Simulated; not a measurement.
# Pt4Na2, a composed functional: a self-consistent calculation at fixed positions

Program: an electronic-structure code (development build), plane waves with its own PAW datasets. The cell is a slab in vacuum. It was generated, and needn't be a real material.

## Input

Lengths are in Å, energies in eV and positions fractional. Keys for the starting density, mixing and convergence are left out.

```yaml
crystal:
  lattice:
    - [5.37619, 0.0, 0.0]
    - [2.730553, -4.630608, 0.0]
    - [0.0, 0.0, 11.655761]
  atoms:
    - { symbol: Pt, position: [0.696109, 0.680218, 0.204988] }
    - { symbol: Pt, position: [0.661828, 0.187947, 0.221912] }
    - { symbol: Pt, position: [0.486122, 0.518907, 0.023029] }
    - { symbol: Pt, position: [0.164677, 0.698776, 0.203164] }
    - { symbol: Na, position: [0.182372, 0.187882, 0.065874] }
    - { symbol: Na, position: [0.189621, 0.150379, 0.339695] }
kpoints:
  mp_grid: { grid: [4, 4, 1], shift: [0.5, 0.5, 0.0] }
magnetization:
  spin_polarized: false
scf:
  occupations: { method: methfessel_paxton, width: 0.0888 }
  lower_state_search: "off"
hamiltonian:
  pseudopotentials: { kind: paw }
  xc: { exchange: { rpbe: 0.3, rpw86: 0.7 }, correlation: vwn5 }
basis:
  ecutwfc: 420
```

## Result

- Free energy: -53708.3383 eV per cell, -8951.3897 eV per atom (its zero depends on the PAW datasets)
- Energy extrapolated to zero smearing: -53708.3380 eV per cell
- Valence electrons: 90
- k-points at the start of the run: 8
- Spin: not polarised

Electrons near each atom are the smooth valence density's integral over a sphere (radii in Å: Pt 1.40, Na 1.40). The spheres may overlap, only waves up to 11 Å⁻¹ are summed, and the values aren't ionic charges.

| Atom | Electrons |
|---|---|
| Pt 1 | 16.93 |
| Pt 2 | 16.92 |
| Pt 3 | 16.82 |
| Pt 4 | 16.98 |
| Na 5 | 8.27 |
| Na 6 | 8.26 |

Long-wave Fourier components of the smooth valence density, as its integral over the cell times exp(-iG·r), in electrons:

| h k l | d, Å | Re | Im |
|---|---|---|---|
| 0 0 1 | 11.656 | 33.5 | -63.8 |
| 0 0 2 | 5.828 | -24.0 | -25.5 |
| 1 1 0 | 4.668 | 12.8 | 0.14 |
| 1 0 0 | 4.631 | -13.4 | -1.69 |
| 0 1 0 | 4.631 | -12.1 | 1.96 |
| 1 1 1 | 4.333 | 16.7 | -3.56 |
| 1 1 -1 | 4.333 | 8.27 | 4.02 |
| 1 0 1 | 4.304 | -8.81 | 1.78 |
| 1 0 -1 | 4.304 | -16.9 | -4.80 |
| 0 1 1 | 4.303 | -11.0 | 5.44 |
| 0 1 -1 | 4.303 | -19.6 | 1.80 |
| 0 0 3 | 3.885 | -4.80 | 15.0 |
| 1 1 2 | 3.643 | 9.86 | -17.0 |
| 1 1 -2 | 3.643 | -1.23 | -5.51 |

This state isn't known to be the ground state.
